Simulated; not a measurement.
# VO2Li, a composed functional: a self-consistent calculation at fixed positions

Program: an electronic-structure code (development build), plane waves with its own PAW datasets. The cell is strained, with displaced atoms. It was generated, and needn't be a real material.

## Input

Lengths are in Å, energies in eV and positions fractional. Keys for the starting density, mixing and convergence are left out.

```yaml
crystal:
  lattice:
    - [2.884607, 0.099283, 0.022637]
    - [-1.356322, 2.431376, -0.062633]
    - [-1.374354, 0.674523, 4.883488]
  atoms:
    - { symbol: V, position: [0.497495, 0.517119, 0.500569], spin: 2.0 }
    - { symbol: O, position: [0.245103, 0.753599, 0.734029] }
    - { symbol: O, position: [0.765336, 0.243336, 0.272299] }
    - { symbol: Li, position: [0.002251, 0.02109, 0.00257] }
kpoints:
  mp_grid: { grid: [7, 7, 4], shift: [0, 0, 0] }
magnetization:
  spin_polarized: true
scf:
  occupations: { method: fermi_dirac }
hamiltonian:
  pseudopotentials: { kind: paw }
  xc:
    exchange: pbe
    correlation: pbe
    exx: { coeff: 0.498, omega: 0.102 }
basis:
  ecutwfc: 420
```

## Result

- Free energy: -4255.2917 eV per cell, -1063.8229 eV per atom (its zero depends on the PAW datasets)
- Energy extrapolated to zero smearing: -4255.2917 eV per cell
- Valence electrons: 28
- k-points at the start of the run: 99
- Spin: collinear
- Total spin moment of the cell: about 2.0 μB

Electrons near each atom are the smooth valence density's integral over a sphere (radii in Å: V 1.40, O 0.95, Li 1.40). The spheres may overlap, only waves up to 11 Å⁻¹ are summed, and the values aren't ionic charges. The spin moments are the program's own, from other spheres that don't overlap.

| Atom | Electrons | Spin moment, μB |
|---|---|---|
| V 1 | 12.97 | 1.50 |
| O 2 | 5.86 | 0.03 |
| O 3 | 5.87 | 0.03 |
| Li 4 | 3.38 | 0.00 |

Long-wave Fourier components of the smooth valence density, as its integral over the cell times exp(-iG·r), in electrons:

| h k l | d, Å | Re | Im |
|---|---|---|---|
| 0 0 1 | 4.908 | -9.52 | 0.03 |
| 1 0 0 | 2.527 | -4.93 | -0.15 |
| 0 1 0 | 2.458 | -5.00 | 0.52 |
| 0 0 2 | 2.454 | 1.21 | 0.20 |
| 1 0 -1 | 2.429 | 0.87 | 0.24 |
| 1 -1 -1 | 2.371 | -4.90 | -0.64 |
| 1 -1 0 | 2.321 | 0.91 | 1.34 |
| 0 1 1 | 2.316 | 0.89 | -0.92 |
| 1 0 1 | 2.100 | 14.0 | -0.32 |
| 0 1 -1 | 2.095 | 14.0 | -0.61 |
| 1 -1 -2 | 1.988 | 13.1 | 0.94 |
| 1 0 -2 | 1.941 | -3.04 | -0.10 |
| 1 -1 1 | 1.902 | -2.74 | -0.59 |
| 0 1 2 | 1.856 | -2.66 | 0.34 |

This state isn't known to be the ground state.
